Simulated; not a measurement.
# Lu2P2O8, PBE: a self-consistent calculation at fixed positions

Program: an electronic-structure code (development build), plane waves with its own PAW datasets. The cell is a slab in vacuum. It was generated, and needn't be a real material.

## Input

Lengths are in Å, energies in eV and positions fractional. Keys for the starting density, mixing and convergence are left out.

```yaml
crystal:
  lattice:
    - [5.693173, 0.0, 0.0]
    - [-1.445871, -5.333893, 0.0]
    - [0.0, 0.0, 14.959757]
  atoms:
    - { symbol: Lu, position: [0.346001, 0.616468, 0.275611] }
    - { symbol: Lu, position: [0.202995, 0.806179, 0.038166] }
    - { symbol: P, position: [0.971932, 0.015806, 0.196571] }
    - { symbol: P, position: [0.578001, 0.400848, 0.12207] }
    - { symbol: O, position: [0.949159, 0.040589, 0.08732] }
    - { symbol: O, position: [0.82576, 0.517065, 0.066347] }
    - { symbol: O, position: [0.13295, 0.832248, 0.202538] }
    - { symbol: O, position: [0.467827, 0.159578, 0.072024] }
    - { symbol: O, position: [0.603322, 0.374143, 0.223965] }
    - { symbol: O, position: [0.058917, 0.251996, 0.243142] }
    - { symbol: O, position: [0.401137, 0.574459, 0.112482] }
    - { symbol: O, position: [0.710288, 0.90195, 0.250231] }
kpoints:
  mp_grid: { grid: [4, 4, 1], shift: [0.5, 0.5, 0.0] }
magnetization:
  spin_polarized: false
scf:
  occupations: { method: fermi_dirac }
  lower_state_search: "off"
hamiltonian:
  pseudopotentials: { kind: paw }
  xc: pbe
basis:
  ecutwfc: 420
```

## Result

- Free energy: -35523.7479 eV per cell, -2960.3123 eV per atom (its zero depends on the PAW datasets)
- Energy extrapolated to zero smearing: -35523.7458 eV per cell
- Valence electrons: 108
- k-points at the start of the run: 8
- Spin: not polarised

Electrons near each atom are the smooth valence density's integral over a sphere (radii in Å: Lu 1.40, P 1.39, O 0.95). The spheres may overlap, only waves up to 11 Å⁻¹ are summed, and the values aren't ionic charges.

| Atom | Electrons |
|---|---|
| Lu 1 | 22.77 |
| Lu 2 | 22.80 |
| P 3 | 9.19 |
| P 4 | 9.32 |
| O 5 | 5.74 |
| O 6 | 5.78 |
| O 7 | 5.92 |
| O 8 | 5.92 |
| O 9 | 5.85 |
| O 10 | 5.98 |
| O 11 | 5.89 |
| O 12 | 5.75 |

Long-wave Fourier components of the smooth valence density, as its integral over the cell times exp(-iG·r), in electrons:

| h k l | d, Å | Re | Im |
|---|---|---|---|
| 0 0 1 | 14.960 | 48.4 | -73.5 |
| 0 0 2 | 7.480 | -15.4 | -35.8 |
| 1 0 0 | 5.495 | -4.56 | -30.6 |
| 0 1 0 | 5.334 | -6.62 | 27.3 |
| 1 0 1 | 5.158 | -11.3 | -5.89 |
| 1 0 -1 | 5.158 | 23.3 | -21.7 |
| 0 1 1 | 5.024 | 21.7 | 23.6 |
| 0 1 -1 | 5.024 | -7.24 | 2.46 |
| 0 0 3 | 4.987 | 13.1 | 2.56 |
| 1 -1 0 | 4.454 | -8.81 | 3.38 |
| 1 0 2 | 4.428 | 8.75 | -6.38 |
| 1 0 -2 | 4.428 | 14.3 | 2.81 |
| 0 1 2 | 4.343 | 17.2 | -2.46 |
| 0 1 -2 | 4.343 | 13.2 | 9.20 |

This state isn't known to be the ground state.
